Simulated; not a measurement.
# Rh4Y2, RPBE: a self-consistent calculation at fixed positions

Program: an electronic-structure code (development build), plane waves with its own PAW datasets. The cell is strained, with displaced atoms. It was generated, and needn't be a real material.

## Input

Lengths are in Å, energies in eV and positions fractional. Keys for the starting density, mixing and convergence are left out.

```yaml
crystal:
  lattice:
    - [0.110571, 3.758641, 3.833441]
    - [3.758471, 0.020147, 3.923866]
    - [3.669176, 3.759771, 0.109441]
  atoms:
    - { symbol: Rh, position: [0.633656, 0.621371, 0.627835], spin: 1.0 }
    - { symbol: Rh, position: [0.144769, 0.611836, 0.629242], spin: -1.0 }
    - { symbol: Rh, position: [0.641036, 0.633821, 0.12442], spin: 1.0 }
    - { symbol: Rh, position: [0.587325, 0.130251, 0.645983], spin: -1.0 }
    - { symbol: "Y", position: [0.957045, 0.014035, 0.029388] }
    - { symbol: "Y", position: [0.280337, 0.245458, 0.263896] }
kpoints:
  mp_grid: { grid: [4, 4, 4], shift: [0.0, 0.5, 0.0] }
magnetization:
  spin_polarized: true
scf:
  occupations: { method: fermi_dirac, width: 0.0104 }
hamiltonian:
  pseudopotentials: { kind: paw }
  xc: rpbe
basis:
  ecutwfc: 420
```

## Result

- Free energy: -33355.9193 eV per cell, -5559.3199 eV per atom (its zero depends on the PAW datasets)
- Energy extrapolated to zero smearing: -33355.9186 eV per cell
- Valence electrons: 90
- k-points at the start of the run: 32
- Spin: collinear, with every site's spin moment under 0.01 μB

Electrons near each atom are the smooth valence density's integral over a sphere (radii in Å: Rh 1.40, Y 1.40). The spheres may overlap, only waves up to 11 Å⁻¹ are summed, and the values aren't ionic charges.

| Atom | Electrons |
|---|---|
| Rh 1 | 16.41 |
| Rh 2 | 16.47 |
| Rh 3 | 16.45 |
| Rh 4 | 16.46 |
| Y 5 | 9.01 |
| Y 6 | 9.03 |

Long-wave Fourier components of the smooth valence density, as its integral over the cell times exp(-iG·r), in electrons:

| h k l | d, Å | Re | Im |
|---|---|---|---|
| 1 1 1 | 4.413 | -10.7 | -10.9 |
| 0 1 0 | 4.381 | -12.3 | 10.3 |
| 0 0 1 | 4.244 | -10.6 | 11.9 |
| 1 0 0 | 4.242 | -14.9 | 11.5 |
| 1 1 0 | 3.820 | -4.45 | 2.17 |
| 1 0 1 | 3.749 | 3.74 | 2.25 |
| 0 1 1 | 3.655 | 3.19 | -1.53 |
| 1 2 1 | 2.714 | 8.80 | -3.44 |
| 2 1 1 | 2.682 | 7.87 | 2.64 |
| 0 1 -1 | 2.669 | 8.89 | 2.03 |
| 1 1 2 | 2.624 | 8.48 | -1.69 |
| 1 -1 0 | 2.610 | 8.77 | -1.13 |
| 1 0 -1 | 2.573 | 7.51 | 6.31 |
| 2 2 1 | 2.329 | 16.1 | -12.2 |

This state isn't known to be the ground state.
